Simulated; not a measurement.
# LaBi2Sr2, PBE: a self-consistent calculation at fixed positions

Program: an electronic-structure code (development build), plane waves with its own PAW datasets. The cell is a known structure type with other elements put in, at an estimated volume. It was generated, and needn't be a real material.

## Input

Lengths are in Å, energies in eV and positions fractional. Keys for the starting density, mixing and convergence are left out.

```yaml
crystal:
  lattice:
    - [5.119571, 0.0, 0.0]
    - [-2.559786, 4.433682, 0.0]
    - [0.0, 0.0, 8.407981]
  atoms:
    - { symbol: La, position: [0.0, 0.0, 0.0] }
    - { symbol: Bi, position: [0.6667, 0.3333, 0.24992] }
    - { symbol: Bi, position: [0.3333, 0.6667, 0.75008] }
    - { symbol: Sr, position: [0.6667, 0.3333, 0.6276] }
    - { symbol: Sr, position: [0.3333, 0.6667, 0.3724] }
kpoints:
  mp_grid: { grid: [4, 4, 2], shift: [0.0, 0.0, 0.0] }
magnetization:
  spin_polarized: false
scf:
  occupations: { method: cold, width: 0.01 }
  lower_state_search: "off"
hamiltonian:
  pseudopotentials: { kind: paw }
  xc: pbe
basis:
  ecutwfc: 420
```

## Result

- Free energy: -38134.6720 eV per cell, -7626.9344 eV per atom (its zero depends on the PAW datasets)
- Energy extrapolated to zero smearing: -38134.6718 eV per cell
- Valence electrons: 61
- k-points at the start of the run: 14
- Spin: not polarised

Electrons near each atom are the smooth valence density's integral over a sphere (radii in Å: La 1.40, Bi 1.40, Sr 1.40). The spheres may overlap, only waves up to 11 Å⁻¹ are summed, and the values aren't ionic charges.

| Atom | Electrons |
|---|---|
| La 1 | 8.07 |
| Bi 2 | 13.07 |
| Bi 3 | 13.07 |
| Sr 4 | 8.13 |
| Sr 5 | 8.13 |

Long-wave Fourier components of the smooth valence density, as its integral over the cell times exp(-iG·r), in electrons:

| h k l | d, Å | Re | Im |
|---|---|---|---|
| 0 0 1 | 8.408 | -2.78 | 0.00 |
| 0 1 0 | 4.434 | -11.1 | 0.00 |
| 1 0 0 | 4.434 | -11.1 | 0.00 |
| 1 -1 0 | 4.434 | -11.2 | 0.00 |
| 0 0 2 | 4.204 | -15.7 | 0.00 |
| 0 1 1 | 3.922 | -0.25 | 0.00 |
| 0 1 -1 | 3.922 | 20.0 | 0.00 |
| 1 0 1 | 3.922 | 20.0 | 0.00 |
| 1 0 -1 | 3.922 | -0.25 | 0.00 |
| 1 -1 1 | 3.922 | -0.24 | 0.00 |
| 1 -1 -1 | 3.922 | 20.0 | 0.00 |
| 0 1 2 | 3.051 | 4.10 | 0.00 |
| 0 1 -2 | 3.051 | 20.3 | 0.00 |
| 1 0 2 | 3.051 | 20.3 | 0.00 |

This state isn't known to be the ground state.
